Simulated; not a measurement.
# Pr3InN, PBE: a self-consistent calculation at fixed positions

Program: an electronic-structure code (development build), plane waves with its own PAW datasets. The cell is strained, with displaced atoms. It was generated, and needn't be a real material.

## Input

Lengths are in Å, energies in eV and positions fractional. Keys for the starting density, mixing and convergence are left out.

```yaml
crystal:
  lattice:
    - [4.837085, 0.014343, -0.016119]
    - [0.014343, 4.89177, -0.01649]
    - [-0.016119, -0.01649, 5.020426]
  atoms:
    - { symbol: Pr, position: [0.522384, 0.47728, 0.986888] }
    - { symbol: Pr, position: [0.990253, 0.493796, 0.507741] }
    - { symbol: Pr, position: [0.497764, 0.999954, 0.498331] }
    - { symbol: In, position: [0.03041, 0.979423, 0.99087] }
    - { symbol: "N", position: [0.489542, 0.507118, 0.494357] }
kpoints:
  mp_grid: { grid: [4, 4, 4], shift: [0.0, 0.0, 0.0] }
magnetization:
  spin_polarized: false
scf:
  occupations: { method: fermi_dirac }
  lower_state_search: "off"
hamiltonian:
  pseudopotentials: { kind: paw }
  xc: pbe
basis:
  ecutwfc: 420
```

## Result

- Free energy: -26788.4128 eV per cell, -5357.6826 eV per atom (its zero depends on the PAW datasets)
- Energy extrapolated to zero smearing: -26787.8994 eV per cell
- Valence electrons: 57
- k-points at the start of the run: 36
- Spin: not polarised

Electrons near each atom are the smooth valence density's integral over a sphere (radii in Å: Pr 1.40, In 1.40, N 1.02). The spheres may overlap, only waves up to 11 Å⁻¹ are summed, and the values aren't ionic charges.

| Atom | Electrons |
|---|---|
| Pr 1 | 10.51 |
| Pr 2 | 10.55 |
| Pr 3 | 10.54 |
| In 4 | 11.53 |
| N 5 | 4.84 |

Long-wave Fourier components of the smooth valence density, as its integral over the cell times exp(-iG·r), in electrons:

| h k l | d, Å | Re | Im |
|---|---|---|---|
| 0 0 1 | 5.020 | -3.24 | 1.59 |
| 0 1 0 | 4.892 | -3.11 | -0.12 |
| 1 0 0 | 4.837 | -3.20 | -0.55 |
| 0 1 -1 | 3.515 | 5.63 | 0.58 |
| 1 0 -1 | 3.495 | 5.61 | -1.22 |
| 0 1 1 | 3.492 | 5.69 | -0.09 |
| 1 0 1 | 3.472 | 5.57 | -0.31 |
| 1 1 0 | 3.450 | 5.65 | -1.20 |
| 1 -1 0 | 3.429 | 4.92 | -4.34 |
| 1 1 -1 | 2.856 | 19.3 | -0.44 |
| 1 -1 1 | 2.832 | 18.9 | -3.35 |
| 1 -1 -1 | 2.832 | 18.3 | -4.32 |
| 1 1 1 | 2.831 | 19.1 | 0.61 |
| 0 0 2 | 2.510 | 21.5 | 1.27 |

This state isn't known to be the ground state.
